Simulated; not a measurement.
# I4Pt2Ag2, a composed functional: a self-consistent calculation at fixed positions

Program: an electronic-structure code (development build), plane waves with its own PAW datasets. The cell is a known structure type with other elements put in, at an estimated volume. It was generated, and needn't be a real material.

## Input

Lengths are in Å, energies in eV and positions fractional. Keys for the starting density, mixing and convergence are left out.

```yaml
crystal:
  lattice:
    - [-4.073297, 4.073297, 3.741181]
    - [4.073297, -4.073297, 3.741181]
    - [4.073297, 4.073297, -3.741181]
  atoms:
    - { symbol: I, position: [0.682, 0.182, 0.864] }
    - { symbol: I, position: [0.182, 0.318, 0.5] }
    - { symbol: I, position: [0.318, 0.818, 0.136] }
    - { symbol: I, position: [0.818, 0.682, 0.5] }
    - { symbol: Pt, position: [0.25, 0.25, 0.0] }
    - { symbol: Pt, position: [0.75, 0.75, 0.0] }
    - { symbol: Ag, position: [0.25, 0.75, 0.5] }
    - { symbol: Ag, position: [0.75, 0.25, 0.5] }
kpoints:
  mp_grid: { grid: [3, 3, 3], shift: [0.5, 0.5, 0.5] }
magnetization:
  spin_polarized: false
scf:
  occupations: { method: methfessel_paxton, width: 0.1608 }
  lower_state_search: "off"
hamiltonian:
  pseudopotentials: { kind: paw }
  xc:
    exchange: { pbe: { weight: 1.0, kappa: 0.456, mu: 0.2425 } }
    correlation: { pbe: { weight: 1.0, beta: 0.0635 } }
basis:
  ecutwfc: 420
```

## Result

- Free energy: -70344.0958 eV per cell, -8793.0120 eV per atom (its zero depends on the PAW datasets)
- Energy extrapolated to zero smearing: -70344.0939 eV per cell
- Valence electrons: 142
- k-points at the start of the run: 6
- Spin: not polarised

Electrons near each atom are the smooth valence density's integral over a sphere (radii in Å: I 1.40, Pt 1.40, Ag 1.40). The spheres may overlap, only waves up to 11 Å⁻¹ are summed, and the values aren't ionic charges.

| Atom | Electrons |
|---|---|
| I 1 | 14.99 |
| I 2 | 14.99 |
| I 3 | 14.99 |
| I 4 | 14.99 |
| Pt 5 | 16.45 |
| Pt 6 | 16.45 |
| Ag 7 | 18.00 |
| Ag 8 | 18.00 |

Long-wave Fourier components of the smooth valence density, as its integral over the cell times exp(-iG·r), in electrons:

| h k l | d, Å | Re | Im |
|---|---|---|---|
| 0 0 1 | 5.761 | -12.4 | 0.00 |
| 1 -1 0 | 5.761 | -12.4 | 0.00 |
| 1 -1 1 | 4.073 | 24.2 | 0.00 |
| 1 -1 -1 | 4.073 | 24.2 | 0.00 |
| 1 1 -1 | 3.741 | -7.09 | 0.00 |
| 0 1 1 | 3.276 | 29.7 | 0.00 |
| 0 1 -2 | 3.276 | -29.7 | 0.00 |
| 1 0 1 | 3.276 | -29.7 | 0.00 |
| 1 0 -2 | 3.276 | 29.7 | 0.00 |
| 1 -2 0 | 3.276 | -29.7 | 0.00 |
| 1 -2 1 | 3.276 | 29.7 | 0.00 |
| 2 -1 0 | 3.276 | 29.7 | 0.00 |
| 2 -1 -1 | 3.276 | -29.7 | 0.00 |
| 0 2 -1 | 3.138 | -3.71 | 0.00 |

This state isn't known to be the ground state.
